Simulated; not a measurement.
# BCaO4V2, r2SCAN: a self-consistent calculation at fixed positions

Program: an electronic-structure code (development build), plane waves with its own PAW datasets. The cell is a known structure type with other elements put in, then strained and with its atoms displaced. It was generated, and needn't be a real material.

## Input

Lengths are in Å, energies in eV and positions fractional. Keys for the starting density, mixing and convergence are left out.

```yaml
crystal:
  lattice:
    - [-2.433976, 2.413705, 3.172663]
    - [2.36004, -2.485273, 3.17082]
    - [2.494176, 2.545473, -3.228353]
  atoms:
    - { symbol: B, position: [0.961704, 0.961481, 0.944843] }
    - { symbol: Ca, position: [0.502449, 0.509358, 0.964557] }
    - { symbol: O, position: [0.329635, 0.370942, 0.362298] }
    - { symbol: O, position: [0.715009, 0.104038, 0.024955] }
    - { symbol: O, position: [0.964682, 0.948564, 0.610817] }
    - { symbol: O, position: [0.040795, 0.673862, 0.984493] }
    - { symbol: V, position: [0.726015, 0.190119, 0.489405] }
    - { symbol: V, position: [0.272201, 0.784045, 0.519338] }
kpoints:
  mp_grid: { grid: [5, 5, 5], shift: [0.5, 0.0, 0.5] }
magnetization:
  spin_polarized: false
scf:
  occupations: { method: fermi_dirac }
  lower_state_search: "off"
hamiltonian:
  pseudopotentials: { kind: paw }
  xc: r2scan
total_charge: 2
basis:
  ecutwfc: 500
```

## Result

- Free energy: -10117.9187 eV per cell, -1264.7398 eV per atom (its zero depends on the PAW datasets)
- Energy extrapolated to zero smearing: -10117.8170 eV per cell
- Valence electrons: 61
- k-points at the start of the run: 63
- Spin: not polarised

Electrons near each atom are the smooth valence density's integral over a sphere (radii in Å: B 1.15, Ca 1.40, O 0.95, V 1.40). The spheres may overlap, only waves up to 11 Å⁻¹ are summed, and the values aren't ionic charges.

| Atom | Electrons |
|---|---|
| B 1 | 3.86 |
| Ca 2 | 8.67 |
| O 3 | 5.74 |
| O 4 | 5.83 |
| O 5 | 5.93 |
| O 6 | 5.80 |
| V 7 | 12.74 |
| V 8 | 13.05 |

Long-wave Fourier components of the smooth valence density, as its integral over the cell times exp(-iG·r), in electrons:

| h k l | d, Å | Re | Im |
|---|---|---|---|
| 0 1 -1 | 3.948 | -3.92 | -0.95 |
| 1 0 -1 | 3.897 | 0.84 | 1.47 |
| 1 0 0 | 3.864 | -1.88 | 0.78 |
| 0 1 0 | 3.811 | 3.28 | 0.54 |
| 0 0 1 | 3.510 | -7.93 | 1.47 |
| 1 -1 0 | 3.426 | -7.61 | 1.88 |
| 1 1 -1 | 3.171 | -12.3 | -2.65 |
| 1 -1 1 | 2.479 | 10.3 | -0.93 |
| 1 -1 -1 | 2.426 | 6.43 | -2.28 |
| 1 1 -2 | 2.392 | 20.4 | 11.2 |
| 2 0 -1 | 2.328 | 15.3 | -11.5 |
| 0 2 -1 | 2.326 | 11.9 | -11.4 |
| 1 1 0 | 2.316 | 19.6 | 13.3 |
| 0 1 -2 | 2.123 | -1.83 | 9.70 |

This state isn't known to be the ground state.
